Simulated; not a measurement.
# MnMgF3, a composed functional: a self-consistent calculation at fixed positions

Program: an electronic-structure code (development build), plane waves with its own PAW datasets. The cell is a known structure type with other elements put in, at an estimated volume. It was generated, and needn't be a real material.

## Input

Lengths are in Å, energies in eV and positions fractional. Keys for the starting density, mixing and convergence are left out.

```yaml
crystal:
  lattice:
    - [3.79082959, 0.0, 0.0]
    - [0.0, 3.79082959, 0.0]
    - [0.0, 0.0, 3.79082959]
  atoms:
    - { symbol: Mn, position: [0.0, 0.0, 0.0], spin: 4.5 }
    - { symbol: Mg, position: [0.5, 0.5, 0.5] }
    - { symbol: F, position: [0.5, 0.0, 0.0] }
    - { symbol: F, position: [0.0, 0.5, 0.0] }
    - { symbol: F, position: [0.0, 0.0, 0.5] }
kpoints:
  mp_grid: { grid: [3, 3, 3], shift: [0, 0, 0] }
magnetization:
  spin_polarized: true
scf:
  occupations: { method: fermi_dirac }
hamiltonian:
  pseudopotentials: { kind: paw }
  xc: { exchange: pbe, correlation: pbe, exx: { coeff: 0.131 } }
basis:
  ecutwfc: 420
```

## Result

The hybrid ran on the mesh above. Its free energy and density were then corrected to a 5×5×5 mesh, by adding the change that a PBE run showed between the two meshes.

- Free energy: -8247.4101 eV per cell, -1649.4820 eV per atom (its zero depends on the PAW datasets)
- Valence electrons: 46
- k-points at the start of the run: 4
- Spin: collinear
- Total spin moment of the cell: about 4.7 μB

Electrons near each atom are the smooth valence density's integral over a sphere (radii in Å: Mn 1.40, Mg 1.40, F 0.96). The spheres may overlap, only waves up to 11 Å⁻¹ are summed, and the values aren't ionic charges. The spin moments are the program's own, from other spheres that don't overlap.

| Atom | Electrons | Spin moment, μB |
|---|---|---|
| Mn 1 | 15.76 | 3.95 |
| Mg 2 | 8.71 | 0.17 |
| F 3 | 6.84 | 0.14 |
| F 4 | 6.84 | 0.14 |
| F 5 | 6.84 | 0.14 |

Long-wave Fourier components of the smooth valence density, as its integral over the cell times exp(-iG·r), in electrons:

| h k l | d, Å | Re | Im |
|---|---|---|---|
| 0 0 1 | 3.791 | 9.95 | 0.00 |
| 0 1 0 | 3.791 | 9.95 | 0.00 |
| 1 0 0 | 3.791 | 9.95 | 0.00 |
| 0 1 1 | 2.680 | 11.3 | 0.00 |
| 0 1 -1 | 2.680 | 11.3 | 0.00 |
| 1 0 1 | 2.680 | 11.3 | 0.00 |
| 1 0 -1 | 2.680 | 11.3 | 0.00 |
| 1 1 0 | 2.680 | 11.3 | 0.00 |
| 1 -1 0 | 2.680 | 11.3 | 0.00 |
| 1 1 1 | 2.189 | -10.9 | 0.00 |
| 1 1 -1 | 2.189 | -10.9 | 0.00 |
| 1 -1 1 | 2.189 | -10.9 | 0.00 |
| 1 -1 -1 | 2.189 | -10.9 | 0.00 |
| 0 0 2 | 1.895 | 24.2 | 0.00 |

This state isn't known to be the ground state.
